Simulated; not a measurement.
# Tl2C4Se8, PBE: a self-consistent calculation at fixed positions

Program: an electronic-structure code (development build), plane waves with its own PAW datasets. The cell is a known structure type with other elements put in, then strained and with its atoms displaced. It was generated, and needn't be a real material.

## Input

Lengths are in Å, energies in eV and positions fractional. Keys for the starting density, mixing and convergence are left out.

```yaml
crystal:
  lattice:
    - [0.007075, 5.151004, 5.160721]
    - [5.161832, 0.001217, 5.166579]
    - [5.155371, 5.150399, 0.007679]
  atoms:
    - { symbol: Tl, position: [0.133384, 0.148397, 0.066405] }
    - { symbol: Tl, position: [0.861096, 0.868767, 0.854307] }
    - { symbol: C, position: [0.479937, 0.548211, 0.509173] }
    - { symbol: C, position: [0.048872, 0.480015, 0.516146] }
    - { symbol: C, position: [0.507628, 0.493075, 0.968469] }
    - { symbol: C, position: [0.470893, 0.045586, 0.507793] }
    - { symbol: Se, position: [0.278723, 0.311822, 0.266247] }
    - { symbol: Se, position: [0.291456, 0.721756, 0.741488] }
    - { symbol: Se, position: [0.285884, 0.252148, 0.659541] }
    - { symbol: Se, position: [0.698213, 0.288258, 0.761163] }
    - { symbol: Se, position: [0.720973, 0.274351, 0.231113] }
    - { symbol: Se, position: [0.757554, 0.697624, 0.769115] }
    - { symbol: Se, position: [0.2562, 0.700506, 0.278696] }
    - { symbol: Se, position: [0.767404, 0.675163, 0.32367] }
kpoints:
  mp_grid: { grid: [3, 3, 3], shift: [0.5, 0.5, 0.0] }
magnetization:
  spin_polarized: false
scf:
  occupations: { method: fermi_dirac }
  lower_state_search: "off"
hamiltonian:
  pseudopotentials: { kind: paw }
  xc: pbe
basis:
  ecutwfc: 420
```

## Result

- Free energy: -67623.1049 eV per cell, -4830.2218 eV per atom (its zero depends on the PAW datasets)
- Energy extrapolated to zero smearing: -67622.9810 eV per cell
- Valence electrons: 170
- k-points at the start of the run: 14
- Spin: not polarised

Electrons near each atom are the smooth valence density's integral over a sphere (radii in Å: Tl 1.40, C 1.06, Se 1.40). The spheres may overlap, only waves up to 11 Å⁻¹ are summed, and the values aren't ionic charges.

| Atom | Electrons |
|---|---|
| Tl 1 | 11.47 |
| Tl 2 | 11.71 |
| C 3 | 3.34 |
| C 4 | 3.48 |
| C 5 | 3.40 |
| C 6 | 3.47 |
| Se 7 | 15.00 |
| Se 8 | 15.05 |
| Se 9 | 15.59 |
| Se 10 | 15.04 |
| Se 11 | 14.95 |
| Se 12 | 15.26 |
| Se 13 | 14.96 |
| Se 14 | 14.84 |

Long-wave Fourier components of the smooth valence density, as its integral over the cell times exp(-iG·r), in electrons:

| h k l | d, Å | Re | Im |
|---|---|---|---|
| 1 1 1 | 5.959 | 12.0 | -5.42 |
| 0 1 0 | 5.957 | -22.2 | -2.73 |
| 1 0 0 | 5.948 | -7.71 | -1.39 |
| 0 0 1 | 5.947 | -4.96 | 4.97 |
| 1 1 0 | 5.160 | 0.13 | 6.50 |
| 0 1 1 | 5.155 | -0.03 | 5.13 |
| 1 0 1 | 5.150 | -1.08 | 5.75 |
| 1 2 1 | 3.652 | -23.7 | -17.7 |
| 2 1 1 | 3.646 | -20.5 | -16.4 |
| 0 1 -1 | 3.644 | 21.4 | -10.5 |
| 1 1 2 | 3.644 | -24.1 | -12.2 |
| 1 -1 0 | 3.643 | 17.5 | -10.3 |
| 1 0 -1 | 3.642 | 19.5 | 12.2 |
| 2 2 1 | 3.113 | -19.2 | 8.86 |

This state isn't known to be the ground state.
